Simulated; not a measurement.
# FeO2H2, a composed functional: a self-consistent calculation at fixed positions

Program: an electronic-structure code (development build), plane waves with its own PAW datasets. The cell is a known structure type with other elements put in, at an estimated volume. It was generated, and needn't be a real material.

## Input

Lengths are in Å, energies in eV and positions fractional. Keys for the starting density, mixing and convergence are left out.

```yaml
crystal:
  lattice:
    - [1.52079007, 2.6340836, 0.0]
    - [-1.52079007, 2.6340836, 0.0]
    - [0.0, 0.0, 4.61367609]
  atoms:
    - { symbol: Fe, position: [0.0, 0.0, 0.0], spin: 4.0 }
    - { symbol: O, position: [0.3333, 0.3334, 0.2216] }
    - { symbol: O, position: [0.6667, 0.6666, 0.7784] }
    - { symbol: H, position: [0.3333, 0.3334, 0.4303] }
    - { symbol: H, position: [0.6667, 0.6666, 0.5697] }
kpoints:
  mp_grid: { grid: [4, 4, 2], shift: [0, 0, 0] }
magnetization:
  spin_polarized: true
scf:
  occupations: { method: fermi_dirac, width: 0.016 }
hamiltonian:
  pseudopotentials: { kind: paw }
  xc: { preset: r2scan0, exx: 0.208 }
basis:
  ecutwfc: 500
```

## Result

The hybrid ran on the mesh above. Its free energy and density were then corrected to a 7×7×4 mesh, by adding the change that an r2SCAN run showed between the two meshes.

- Free energy: -5653.5590 eV per cell, -1130.7118 eV per atom (its zero depends on the PAW datasets)
- Valence electrons: 30
- k-points at the start of the run: 14
- Spin: collinear
- Total spin moment of the cell: about 4.0 μB

Electrons near each atom are the smooth valence density's integral over a sphere (radii in Å: Fe 1.40, O 0.95, H 0.66). The spheres may overlap, only waves up to 11 Å⁻¹ are summed, and the values aren't ionic charges. The spin moments are the program's own, from other spheres that don't overlap.

| Atom | Electrons | Spin moment, μB |
|---|---|---|
| Fe 1 | 15.93 | 3.46 |
| O 2 | 5.99 | 0.06 |
| O 3 | 5.99 | 0.06 |
| H 4 | 1.07 | 0.00 |
| H 5 | 1.07 | 0.00 |

Long-wave Fourier components of the smooth valence density, as its integral over the cell times exp(-iG·r), in electrons:

| h k l | d, Å | Re | Im |
|---|---|---|---|
| 0 0 1 | 4.614 | 14.1 | 0.00 |
| 0 1 0 | 2.634 | 6.04 | 0.00 |
| 1 0 0 | 2.634 | 6.05 | 0.00 |
| 1 1 0 | 2.634 | 6.05 | 0.00 |
| 0 0 2 | 2.307 | 2.93 | 0.00 |
| 0 1 1 | 2.288 | 2.78 | 0.00 |
| 0 1 -1 | 2.288 | 15.8 | 0.00 |
| 1 0 1 | 2.288 | 2.78 | 0.00 |
| 1 0 -1 | 2.288 | 15.8 | 0.00 |
| 1 1 1 | 2.288 | 15.8 | 0.00 |
| 1 1 -1 | 2.288 | 2.78 | 0.00 |
| 0 1 2 | 1.735 | 8.30 | 0.00 |
| 0 1 -2 | 1.735 | 10.5 | 0.00 |
| 1 0 2 | 1.735 | 8.30 | 0.00 |

This state isn't known to be the ground state. A hybrid can settle in a wrong state on a partly filled d or f shell, so these values are doubtful.
